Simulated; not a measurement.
# PtGe3N, a composed functional: a self-consistent calculation at fixed positions

Program: an electronic-structure code (development build), plane waves with its own PAW datasets. The cell is a known structure type with other elements put in, at an estimated volume. It was generated, and needn't be a real material.

## Input

Lengths are in Å, energies in eV and positions fractional. Keys for the starting density, mixing and convergence are left out.

```yaml
crystal:
  lattice:
    - [4.285138, 0.0, 0.0]
    - [0.0, 4.285138, 0.0]
    - [0.0, 0.0, 4.285138]
  atoms:
    - { symbol: Pt, position: [0.0, 0.0, 0.0] }
    - { symbol: Ge, position: [0.0, 0.5, 0.5] }
    - { symbol: Ge, position: [0.5, 0.0, 0.5] }
    - { symbol: Ge, position: [0.5, 0.5, 0.0] }
    - { symbol: "N", position: [0.5, 0.5, 0.5] }
kpoints:
  mp_grid: { grid: [4, 4, 4], shift: [0.0, 0.0, 0.0] }
magnetization:
  spin_polarized: false
scf:
  occupations: { method: fermi_dirac, width: 0.0178 }
  lower_state_search: "off"
hamiltonian:
  pseudopotentials: { kind: paw }
  xc: { exchange: r2scan, correlation: pbe }
basis:
  ecutwfc: 500
```

## Result

- Free energy: -25823.2844 eV per cell, -5164.6569 eV per atom (its zero depends on the PAW datasets)
- Energy extrapolated to zero smearing: -25823.2829 eV per cell
- Valence electrons: 65
- k-points at the start of the run: 10
- Spin: not polarised

Electrons near each atom are the smooth valence density's integral over a sphere (radii in Å: Pt 1.40, Ge 1.40, N 1.02). The spheres may overlap, only waves up to 11 Å⁻¹ are summed, and the values aren't ionic charges.

| Atom | Electrons |
|---|---|
| Pt 1 | 16.80 |
| Ge 2 | 12.88 |
| Ge 3 | 12.88 |
| Ge 4 | 12.88 |
| N 5 | 4.92 |

Long-wave Fourier components of the smooth valence density, as its integral over the cell times exp(-iG·r), in electrons:

| h k l | d, Å | Re | Im |
|---|---|---|---|
| 0 0 1 | 4.285 | -1.48 | 0.00 |
| 0 1 0 | 4.285 | -1.48 | 0.00 |
| 1 0 0 | 4.285 | -1.48 | 0.00 |
| 0 1 1 | 3.030 | 4.72 | 0.00 |
| 0 1 -1 | 3.030 | 4.72 | 0.00 |
| 1 0 1 | 3.030 | 4.72 | 0.00 |
| 1 0 -1 | 3.030 | 4.72 | 0.00 |
| 1 1 0 | 3.030 | 4.72 | 0.00 |
| 1 -1 0 | 3.030 | 4.72 | 0.00 |
| 1 1 1 | 2.474 | 31.4 | 0.00 |
| 1 1 -1 | 2.474 | 31.4 | 0.00 |
| 1 -1 1 | 2.474 | 31.4 | 0.00 |
| 1 -1 -1 | 2.474 | 31.4 | 0.00 |
| 0 0 2 | 2.143 | 32.6 | 0.00 |

This state isn't known to be the ground state.
